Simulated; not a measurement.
# Cu2Zr2Se2O2, r2SCAN +U: a self-consistent calculation at fixed positions

Program: an electronic-structure code (development build), plane waves with its own PAW datasets. The cell is a known structure type with other elements put in, then strained and with its atoms displaced. It was generated, and needn't be a real material.

## Input

Lengths are in Å, energies in eV and positions fractional. Keys for the starting density, mixing and convergence are left out.

```yaml
crystal:
  lattice:
    - [3.91051, -0.040797, -0.033646]
    - [-0.040797, 3.85108, 0.02382]
    - [-0.07278, 0.051526, 8.2733]
  atoms:
    - { symbol: Cu, position: [0.324488, 0.767106, 0.472088] }
    - { symbol: Cu, position: [0.744893, 0.241594, 0.505386] }
    - { symbol: Zr, position: [0.274707, 0.256974, 0.160019] }
    - { symbol: Zr, position: [0.769724, 0.729566, 0.846903] }
    - { symbol: Se, position: [0.214689, 0.227502, 0.667419] }
    - { symbol: Se, position: [0.762109, 0.746824, 0.318803] }
    - { symbol: O, position: [0.238851, 0.745421, 0.002119] }
    - { symbol: O, position: [0.689962, 0.23789, 0.007415] }
kpoints:
  mp_grid: { grid: [5, 5, 2], shift: [0.0, 0.0, 0.0] }
magnetization:
  spin_polarized: false
scf:
  occupations: { method: tetrahedron }
  lower_state_search: "off"
hamiltonian:
  pseudopotentials: { kind: paw }
  xc: r2scan
  hubbard:
    projectors: all-electron-ortho-atomic
    sites: [{ species: Cu, l: d, u_eff: 2.37 }]
basis:
  ecutwfc: 500
```

## Result

- Free energy: -33751.1452 eV per cell, -4218.8931 eV per atom (its zero depends on the PAW datasets)
- Valence electrons: 106
- k-points at the start of the run: 26
- Spin: not polarised

Electrons near each atom are the smooth valence density's integral over a sphere (radii in Å: Cu 1.40, Zr 1.40, Se 1.40, O 0.95). The spheres may overlap, only waves up to 11 Å⁻¹ are summed, and the values aren't ionic charges.

| Atom | Electrons |
|---|---|
| Cu 1 | 18.95 |
| Cu 2 | 18.90 |
| Zr 3 | 9.87 |
| Zr 4 | 9.73 |
| Se 5 | 15.31 |
| Se 6 | 15.46 |
| O 7 | 5.68 |
| O 8 | 5.70 |

Eigenvalues of the Hubbard occupation matrices (for one spin):

- Cu 1 3d: 0.97 0.98 0.98 0.99 0.99
- Cu 2 3d: 0.97 0.98 0.98 0.99 0.99

Long-wave Fourier components of the smooth valence density, as its integral over the cell times exp(-iG·r), in electrons:

| h k l | d, Å | Re | Im |
|---|---|---|---|
| 0 0 1 | 8.272 | -26.6 | -3.77 |
| 0 0 2 | 4.136 | 21.3 | 2.85 |
| 1 0 0 | 3.909 | -5.85 | 1.68 |
| 0 1 0 | 3.850 | 3.06 | -0.03 |
| 1 0 -1 | 3.558 | -2.66 | -5.61 |
| 1 0 1 | 3.511 | 11.1 | 3.22 |
| 0 1 1 | 3.507 | 9.25 | 2.35 |
| 0 1 -1 | 3.474 | -16.5 | 0.45 |
| 1 0 -2 | 2.866 | 11.8 | 2.86 |
| 0 1 2 | 2.835 | -30.9 | -3.35 |
| 1 0 2 | 2.817 | -30.2 | -1.21 |
| 0 1 -2 | 2.801 | 34.8 | -0.54 |
| 1 -1 0 | 2.772 | -4.52 | 1.70 |
| 0 0 3 | 2.757 | -7.65 | -3.08 |

This state isn't known to be the ground state.
